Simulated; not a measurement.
# BHo2Eu6, r2SCAN: a self-consistent calculation at fixed positions

Program: an electronic-structure code (development build), plane waves with its own PAW datasets. The cell is a known structure type with other elements put in, then strained and with its atoms displaced. It was generated, and needn't be a real material.

## Input

Lengths are in Å, energies in eV and positions fractional. Keys for the starting density, mixing and convergence are left out.

```yaml
crystal:
  lattice:
    - [8.248107, -0.009618, 0.00183]
    - [-4.132383, 7.124972, 0.010294]
    - [0.000868, 0.006138, 3.942967]
  atoms:
    - { symbol: B, position: [0.02546, 0.007769, 0.518581] }
    - { symbol: Ho, position: [0.320812, 0.670234, 0.989512] }
    - { symbol: Ho, position: [0.665865, 0.3206, 0.026433] }
    - { symbol: Eu, position: [0.598324, 0.999113, 0.486528] }
    - { symbol: Eu, position: [0.402383, 0.381613, 0.516345] }
    - { symbol: Eu, position: [0.002906, 0.605157, 0.54613] }
    - { symbol: Eu, position: [0.236535, 0.996058, 0.016529] }
    - { symbol: Eu, position: [0.763574, 0.743403, 0.009427] }
    - { symbol: Eu, position: [0.012494, 0.267823, 0.969521] }
kpoints:
  mp_grid: { grid: [3, 3, 5], shift: [0.5, 0.0, 0.0] }
magnetization:
  spin_polarized: false
scf:
  occupations: { method: fermi_dirac, width: 0.0163 }
hamiltonian:
  pseudopotentials: { kind: paw }
  xc: r2scan
basis:
  ecutwfc: 500
```

## Result

- Free energy: -75445.3994 eV per cell, -8382.8222 eV per atom (its zero depends on the PAW datasets)
- Energy extrapolated to zero smearing: -75445.3726 eV per cell
- Valence electrons: 147
- k-points at the start of the run: 23
- Spin: not polarised

Electrons near each atom are the smooth valence density's integral over a sphere (radii in Å: B 1.15, Ho 1.40, Eu 1.40). The spheres may overlap, only waves up to 11 Å⁻¹ are summed, and the values aren't ionic charges.

| Atom | Electrons |
|---|---|
| B 1 | 2.45 |
| Ho 2 | 19.16 |
| Ho 3 | 19.19 |
| Eu 4 | 14.85 |
| Eu 5 | 14.84 |
| Eu 6 | 14.91 |
| Eu 7 | 14.90 |
| Eu 8 | 14.79 |
| Eu 9 | 14.85 |

Long-wave Fourier components of the smooth valence density, as its integral over the cell times exp(-iG·r), in electrons:

| h k l | d, Å | Re | Im |
|---|---|---|---|
| 1 -1 0 | 7.144 | -13.4 | -4.69 |
| 1 0 0 | 7.130 | -7.18 | -2.60 |
| 0 1 0 | 7.120 | -9.88 | -1.07 |
| 2 -1 0 | 4.124 | 8.61 | -0.84 |
| 1 -2 0 | 4.118 | 6.25 | 1.71 |
| 1 1 0 | 4.110 | 4.53 | 4.88 |
| 0 0 1 | 3.943 | 29.8 | 2.58 |
| 2 -2 0 | 3.572 | -2.44 | -8.25 |
| 2 0 0 | 3.565 | -7.60 | -4.15 |
| 0 2 0 | 3.560 | -11.8 | 1.31 |
| 0 1 1 | 3.454 | -2.16 | -3.46 |
| 1 -1 -1 | 3.454 | 2.23 | 0.30 |
| 1 0 1 | 3.453 | 8.08 | 4.72 |
| 1 -1 1 | 3.450 | -4.78 | -0.43 |

This state isn't known to be the ground state.
